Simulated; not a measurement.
# Pt3Ca3Pb3, r2SCANh: a self-consistent calculation at fixed positions

Program: an electronic-structure code (development build), plane waves with its own PAW datasets. The cell is a known structure type with other elements put in, then strained and with its atoms displaced. It was generated, and needn't be a real material.

## Input

Lengths are in Å, energies in eV and positions fractional. Keys for the starting density, mixing and convergence are left out.

```yaml
crystal:
  lattice:
    - [7.61277, 0.017395, 0.074585]
    - [-3.791321, 7.028379, -0.123981]
    - [0.036917, -0.049546, 4.049187]
  atoms:
    - { symbol: Pt, position: [0.356882, 0.660417, 1.0e-05] }
    - { symbol: Pt, position: [0.640031, 0.315592, 0.976443] }
    - { symbol: Ca, position: [0.606641, 0.012205, 0.466426] }
    - { symbol: Ca, position: [0.382076, 0.404519, 0.520582] }
    - { symbol: Ca, position: [0.994003, 0.622174, 0.47845] }
    - { symbol: Pb, position: [0.270594, 0.993585, 0.969232] }
    - { symbol: Pb, position: [0.76475, 0.7344, 0.028081] }
    - { symbol: Pb, position: [0.002303, 0.24203, 0.960385] }
    - { symbol: Pt, position: [0.033625, 0.024503, 0.488603] }
kpoints:
  mp_grid: { grid: [2, 2, 3], shift: [0, 0, 0] }
magnetization:
  spin_polarized: false
scf:
  occupations: { method: gaussian, width: 0.2106 }
hamiltonian:
  pseudopotentials: { kind: paw }
  xc: r2scanh
basis:
  ecutwfc: 500
```

## Result

The hybrid ran on the mesh above. Its free energy and density were then corrected to a 3×3×5 mesh, by adding the change that an r2SCAN run showed between the two meshes.

- Free energy: -78836.5569 eV per cell, -8759.6174 eV per atom (its zero depends on the PAW datasets)
- Valence electrons: 126
- k-points at the start of the run: 8
- Spin: not polarised

Electrons near each atom are the smooth valence density's integral over a sphere (radii in Å: Pt 1.40, Ca 1.40, Pb 1.40). The spheres may overlap, only waves up to 11 Å⁻¹ are summed, and the values aren't ionic charges.

| Atom | Electrons |
|---|---|
| Pt 1 | 16.95 |
| Pt 2 | 16.98 |
| Ca 3 | 8.41 |
| Ca 4 | 8.49 |
| Ca 5 | 8.41 |
| Pb 6 | 12.17 |
| Pb 7 | 12.12 |
| Pb 8 | 12.15 |
| Pt 9 | 17.13 |

Long-wave Fourier components of the smooth valence density, as its integral over the cell times exp(-iG·r), in electrons:

| h k l | d, Å | Re | Im |
|---|---|---|---|
| 0 1 0 | 7.035 | 7.77 | -2.77 |
| 1 0 0 | 6.708 | 2.56 | -3.88 |
| 1 -1 0 | 6.682 | 9.61 | -2.39 |
| 0 0 1 | 4.048 | 21.6 | 2.10 |
| 1 1 0 | 4.002 | 20.4 | -5.77 |
| 1 -2 0 | 3.985 | 13.7 | -6.71 |
| 2 -1 0 | 3.806 | 25.7 | -0.52 |
| 0 1 -1 | 3.546 | -18.5 | 2.39 |
| 0 2 0 | 3.518 | -1.89 | -9.13 |
| 1 -1 1 | 3.506 | -10.6 | -0.82 |
| 1 0 1 | 3.473 | -13.4 | 1.76 |
| 0 1 1 | 3.472 | -6.21 | 0.23 |
| 1 0 -1 | 3.458 | -19.3 | 3.15 |
| 1 -1 -1 | 3.419 | -12.1 | 0.89 |

This state isn't known to be the ground state.
